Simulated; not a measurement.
# TbHf7O16, PBE: a self-consistent calculation at fixed positions

Program: an electronic-structure code (development build), plane waves with its own PAW datasets. The cell is a crystal's, with a point defect. It was generated, and needn't be a real material.

## Input

Lengths are in Å, energies in eV and positions fractional. Keys for the starting density, mixing and convergence are left out.

```yaml
crystal:
  lattice:
    - [0.0, 5.02981914, 5.02981914]
    - [5.02981914, 0.0, 5.02981914]
    - [5.02981914, 5.02981914, 0.0]
  atoms:
    - { symbol: Tb, position: [0.0, 0.0, 0.0], spin: 7.0 }
    - { symbol: Hf, position: [0.0, 0.0, 0.5] }
    - { symbol: Hf, position: [0.0, 0.5, 0.0] }
    - { symbol: Hf, position: [0.0, 0.5, 0.5] }
    - { symbol: Hf, position: [0.5, 0.0, 0.0] }
    - { symbol: Hf, position: [0.5, 0.0, 0.5] }
    - { symbol: Hf, position: [0.5, 0.5, 0.0] }
    - { symbol: Hf, position: [0.5, 0.5, 0.5] }
    - { symbol: O, position: [0.125, 0.125, 0.125] }
    - { symbol: O, position: [0.125, 0.125, 0.625] }
    - { symbol: O, position: [0.125, 0.625, 0.125] }
    - { symbol: O, position: [0.125, 0.625, 0.625] }
    - { symbol: O, position: [0.625, 0.125, 0.125] }
    - { symbol: O, position: [0.625, 0.125, 0.625] }
    - { symbol: O, position: [0.625, 0.625, 0.125] }
    - { symbol: O, position: [0.625, 0.625, 0.625] }
    - { symbol: O, position: [0.375, 0.375, 0.375] }
    - { symbol: O, position: [0.375, 0.375, 0.875] }
    - { symbol: O, position: [0.375, 0.875, 0.375] }
    - { symbol: O, position: [0.375, 0.875, 0.875] }
    - { symbol: O, position: [0.875, 0.375, 0.375] }
    - { symbol: O, position: [0.875, 0.375, 0.875] }
    - { symbol: O, position: [0.875, 0.875, 0.375] }
    - { symbol: O, position: [0.875, 0.875, 0.875] }
kpoints:
  mp_grid: { grid: [3, 3, 3], shift: [0.0, 0.0, 0.0] }
magnetization:
  spin_polarized: true
scf:
  occupations: { method: gaussian, width: 0.0165 }
hamiltonian:
  pseudopotentials: { kind: paw }
  xc: pbe
basis:
  ecutwfc: 420
```

## Result

- Free energy: -129111.6850 eV per cell, -5379.6535 eV per atom (its zero depends on the PAW datasets)
- Energy extrapolated to zero smearing: -129111.6850 eV per cell
- Valence electrons: 297
- k-points at the start of the run: 4
- Spin: collinear

Electrons near each atom are the smooth valence density's integral over a sphere (radii in Å: Tb 1.40, Hf 1.40, O 0.95). The spheres may overlap, only waves up to 11 Å⁻¹ are summed, and the values aren't ionic charges. The spin moments are the program's own, from other spheres that don't overlap.

| Atom | Electrons | Spin moment, μB |
|---|---|---|
| Tb 1 | 17.30 | 6.26 |
| Hf 2 | 24.23 | 0.00 |
| Hf 3 | 24.23 | 0.00 |
| Hf 4 | 24.23 | 0.00 |
| Hf 5 | 24.23 | 0.00 |
| Hf 6 | 24.23 | 0.00 |
| Hf 7 | 24.23 | 0.00 |
| Hf 8 | 24.23 | 0.00 |
| O 9 | 5.83 | 0.07 |
| O 10 | 5.83 | 0.07 |
| O 11 | 5.83 | 0.07 |
| O 12 | 5.84 | 0.01 |
| O 13 | 5.83 | 0.07 |
| O 14 | 5.84 | 0.01 |
| O 15 | 5.84 | 0.01 |
| O 16 | 5.84 | 0.01 |
| O 17 | 5.84 | 0.01 |
| O 18 | 5.84 | 0.01 |
| O 19 | 5.84 | 0.01 |
| O 20 | 5.83 | 0.07 |
| O 21 | 5.84 | 0.01 |
| O 22 | 5.83 | 0.07 |
| O 23 | 5.83 | 0.07 |
| O 24 | 5.83 | 0.07 |

Long-wave Fourier components of the smooth valence density, as its integral over the cell times exp(-iG·r), in electrons:

| h k l | d, Å | Re | Im |
|---|---|---|---|
| 0 1 0 | 5.808 | -6.67 | 0.00 |
| 1 0 0 | 5.808 | -6.67 | 0.00 |
| 1 1 1 | 5.808 | -6.67 | 0.00 |
| 0 0 1 | 5.808 | -6.67 | 0.00 |
| 0 1 1 | 5.030 | -6.58 | 0.00 |
| 1 0 1 | 5.030 | -6.58 | 0.00 |
| 1 1 0 | 5.030 | -6.58 | 0.00 |
| 1 2 1 | 3.557 | -6.16 | 0.00 |
| 2 1 1 | 3.557 | -6.16 | 0.00 |
| 0 1 -1 | 3.557 | -6.16 | 0.00 |
| 1 0 -1 | 3.557 | -6.16 | 0.00 |
| 1 1 2 | 3.557 | -6.16 | 0.00 |
| 1 -1 0 | 3.557 | -6.16 | 0.00 |
| 0 1 2 | 3.033 | -5.89 | 0.00 |

This state isn't known to be the ground state. An open f shell has many self-consistent states, and a run often ends in a higher one.
